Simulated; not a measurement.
# NBiCa3, r2SCAN: a self-consistent calculation at fixed positions

Program: an electronic-structure code (development build), plane waves with its own PAW datasets. The cell is strained, with displaced atoms. It was generated, and needn't be a real material.

## Input

Lengths are in Å, energies in eV and positions fractional. Keys for the starting density, mixing and convergence are left out.

```yaml
crystal:
  lattice:
    - [4.936582, -0.035167, 0.025076]
    - [-0.035167, 4.96486, -0.045302]
    - [0.025076, -0.045302, 4.953538]
  atoms:
    - { symbol: "N", position: [0.502635, 0.502434, 0.492818] }
    - { symbol: Bi, position: [0.962701, 0.002174, 0.031929] }
    - { symbol: Ca, position: [0.048471, 0.525421, 0.508729] }
    - { symbol: Ca, position: [0.52052, 0.001547, 0.51569] }
    - { symbol: Ca, position: [0.480134, 0.498448, 0.004048] }
kpoints:
  mp_grid: { grid: [4, 4, 4], shift: [0.5, 0.0, 0.0] }
magnetization:
  spin_polarized: false
scf:
  occupations: { method: fermi_dirac }
  lower_state_search: "off"
hamiltonian:
  pseudopotentials: { kind: paw }
  xc: r2scan
basis:
  ecutwfc: 500
```

## Result

- Free energy: -18266.5809 eV per cell, -3653.3162 eV per atom (its zero depends on the PAW datasets)
- Energy extrapolated to zero smearing: -18266.5808 eV per cell
- Valence electrons: 50
- k-points at the start of the run: 32
- Spin: not polarised

Electrons near each atom are the smooth valence density's integral over a sphere (radii in Å: N 1.02, Bi 1.40, Ca 1.40). The spheres may overlap, only waves up to 11 Å⁻¹ are summed, and the values aren't ionic charges.

| Atom | Electrons |
|---|---|
| N 1 | 4.76 |
| Bi 2 | 13.02 |
| Ca 3 | 8.54 |
| Ca 4 | 8.48 |
| Ca 5 | 8.48 |

Long-wave Fourier components of the smooth valence density, as the integral over the cell of the density times exp(-iG·r), in electrons:

| h k l | d, Å | Re | Im |
|---|---|---|---|
| 0 1 0 | 4.964 | -0.52 | 0.99 |
| 0 0 1 | 4.953 | -0.81 | -1.58 |
| 1 0 0 | 4.936 | -1.16 | 0.54 |
| 0 1 -1 | 3.538 | 7.00 | 0.04 |
| 1 -1 0 | 3.525 | 6.90 | 4.68 |
| 1 0 1 | 3.514 | 7.36 | 0.60 |
| 1 0 -1 | 3.479 | 6.41 | 4.06 |
| 1 1 0 | 3.476 | 7.44 | 6.41 |
| 0 1 1 | 3.475 | 6.71 | -2.40 |
| 1 -1 1 | 2.899 | 20.2 | -1.57 |
| 1 1 -1 | 2.853 | 19.0 | 1.79 |
| 1 -1 -1 | 2.845 | 19.3 | 3.52 |
| 1 1 1 | 2.837 | 19.2 | -3.24 |
| 0 2 0 | 2.482 | 22.9 | -1.75 |

This state isn't known to be the ground state.
